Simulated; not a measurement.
# Mn2Pt2, HSE06: a self-consistent calculation at fixed positions

Program: an electronic-structure code (development build), plane waves with its own PAW datasets. The cell is strained, with displaced atoms. It was generated, and needn't be a real material.

## Input

Lengths are in Å, energies in eV and positions fractional. Keys for the starting density, mixing and convergence are left out.

```yaml
crystal:
  lattice:
    - [5.499994, -0.01833, 0.10944]
    - [-0.009165, 2.714414, -0.037381]
    - [0.071018, -0.048514, 3.58558]
  atoms:
    - { symbol: Mn, position: [0.006401, 0.018087, 0.036717] }
    - { symbol: Mn, position: [0.489471, 0.033039, 0.029661] }
    - { symbol: Pt, position: [0.25252, 0.421226, 0.450524] }
    - { symbol: Pt, position: [0.757193, 0.491727, 0.470531] }
kpoints:
  mp_grid: { grid: [2, 5, 4], shift: [0, 0, 0] }
magnetization:
  spin_polarized: false
scf:
  occupations: { method: fermi_dirac }
hamiltonian:
  pseudopotentials: { kind: paw }
  xc: hse06
basis:
  ecutwfc: 420
```

## Result

The hybrid ran on the mesh above. Its free energy and density were then corrected to a 4×7×5 mesh, by adding the change that a PBE run showed between the two meshes.

- Free energy: -32840.9758 eV per cell, -8210.2440 eV per atom (its zero depends on the PAW datasets)
- Valence electrons: 66
- k-points at the start of the run: 22
- Spin: not polarised

Electrons near each atom are the smooth valence density's integral over a sphere (radii in Å: Mn 1.40, Pt 1.40). The spheres may overlap, only waves up to 11 Å⁻¹ are summed, and the values aren't ionic charges.

| Atom | Electrons |
|---|---|
| Mn 1 | 15.03 |
| Mn 2 | 15.03 |
| Pt 3 | 17.48 |
| Pt 4 | 17.30 |

Long-wave Fourier components of the smooth valence density, as its integral over the cell times exp(-iG·r), in electrons:

| h k l | d, Å | Re | Im |
|---|---|---|---|
| 1 0 0 | 5.497 | 0.47 | -1.41 |
| 0 0 1 | 3.583 | -1.74 | -10.9 |
| 1 0 1 | 3.057 | -1.98 | -1.95 |
| 1 0 -1 | 2.948 | 1.13 | -0.92 |
| 2 0 0 | 2.748 | -0.32 | 1.74 |
| 0 1 0 | 2.714 | 0.79 | -8.32 |
| 1 -1 0 | 2.439 | 3.71 | -2.85 |
| 1 1 0 | 2.428 | -3.92 | -1.10 |
| 2 0 1 | 2.224 | 30.8 | -0.18 |
| 0 1 -1 | 2.192 | 30.8 | 1.13 |
| 2 0 -1 | 2.140 | 28.9 | -0.64 |
| 0 1 1 | 2.135 | 26.5 | 1.05 |
| 1 -1 1 | 2.057 | -1.94 | -1.77 |
| 1 1 -1 | 2.016 | 2.19 | 0.22 |

This state isn't known to be the ground state.
